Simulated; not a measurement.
# Eu2Hg2O7, PBE: a self-consistent calculation at fixed positions

Program: an electronic-structure code (development build), plane waves with its own PAW datasets. The cell is a known structure type with other elements put in, then strained and with its atoms displaced. It was generated, and needn't be a real material.

## Input

Lengths are in Å, energies in eV and positions fractional. Keys for the starting density, mixing and convergence are left out.

```yaml
crystal:
  lattice:
    - [3.799348, 4.771351, -0.062731]
    - [3.710723, -4.703426, 0.108478]
    - [1.059305, 0.098564, -5.133566]
  atoms:
    - { symbol: Eu, position: [0.304003, 0.688022, 0.004058] }
    - { symbol: Eu, position: [0.687173, 0.303516, 0.999788] }
    - { symbol: Hg, position: [0.221055, 0.213594, 0.585411] }
    - { symbol: Hg, position: [0.780219, 0.774163, 0.415131] }
    - { symbol: O, position: [0.00433, 0.99806, 0.509679] }
    - { symbol: O, position: [0.378787, 0.378163, 0.284545] }
    - { symbol: O, position: [0.614577, 0.612304, 0.703532] }
    - { symbol: O, position: [0.385253, 0.086815, 0.79039] }
    - { symbol: O, position: [0.910909, 0.604217, 0.229402] }
    - { symbol: O, position: [0.611226, 0.917805, 0.207912] }
    - { symbol: O, position: [0.094128, 0.383825, 0.783669] }
kpoints:
  mp_grid: { grid: [3, 3, 4], shift: [0.5, 0.5, 0.5] }
magnetization:
  spin_polarized: false
scf:
  occupations: { method: fermi_dirac }
  lower_state_search: "off"
hamiltonian:
  pseudopotentials: { kind: paw }
  xc: pbe
basis:
  ecutwfc: 420
```

## Result

- Free energy: -49103.6614 eV per cell, -4463.9692 eV per atom (its zero depends on the PAW datasets)
- Energy extrapolated to zero smearing: -49102.8516 eV per cell
- Valence electrons: 116
- k-points at the start of the run: 18
- Spin: not polarised

Electrons near each atom are the smooth valence density's integral over a sphere (radii in Å: Eu 1.40, Hg 1.40, O 0.95). The spheres may overlap, only waves up to 11 Å⁻¹ are summed, and the values aren't ionic charges.

| Atom | Electrons |
|---|---|
| Eu 1 | 14.64 |
| Eu 2 | 14.65 |
| Hg 3 | 20.62 |
| Hg 4 | 20.42 |
| O 5 | 5.93 |
| O 6 | 5.77 |
| O 7 | 5.80 |
| O 8 | 5.74 |
| O 9 | 5.85 |
| O 10 | 5.68 |
| O 11 | 5.81 |

Long-wave Fourier components of the smooth valence density, as its integral over the cell times exp(-iG·r), in electrons:

| h k l | d, Å | Re | Im |
|---|---|---|---|
| 1 0 0 | 5.844 | -5.59 | -0.86 |
| 0 1 0 | 5.782 | -5.14 | -0.65 |
| 0 0 1 | 5.138 | -5.14 | -0.14 |
| 1 -1 0 | 4.735 | 22.3 | -1.59 |
| 1 0 1 | 4.250 | 2.93 | -0.37 |
| 0 1 1 | 4.120 | 4.51 | 0.05 |
| 1 1 0 | 3.682 | -18.1 | 0.12 |
| 0 1 -1 | 3.611 | -33.5 | -2.04 |
| 1 0 -1 | 3.558 | -34.6 | -0.73 |
| 1 -1 1 | 3.545 | -48.6 | 2.82 |
| 1 -1 -1 | 3.422 | -47.8 | 0.47 |
| 1 1 1 | 3.316 | 49.8 | 2.90 |
| 2 0 0 | 2.922 | -26.0 | -0.86 |
| 2 -1 0 | 2.913 | 18.0 | -0.34 |

This state isn't known to be the ground state.
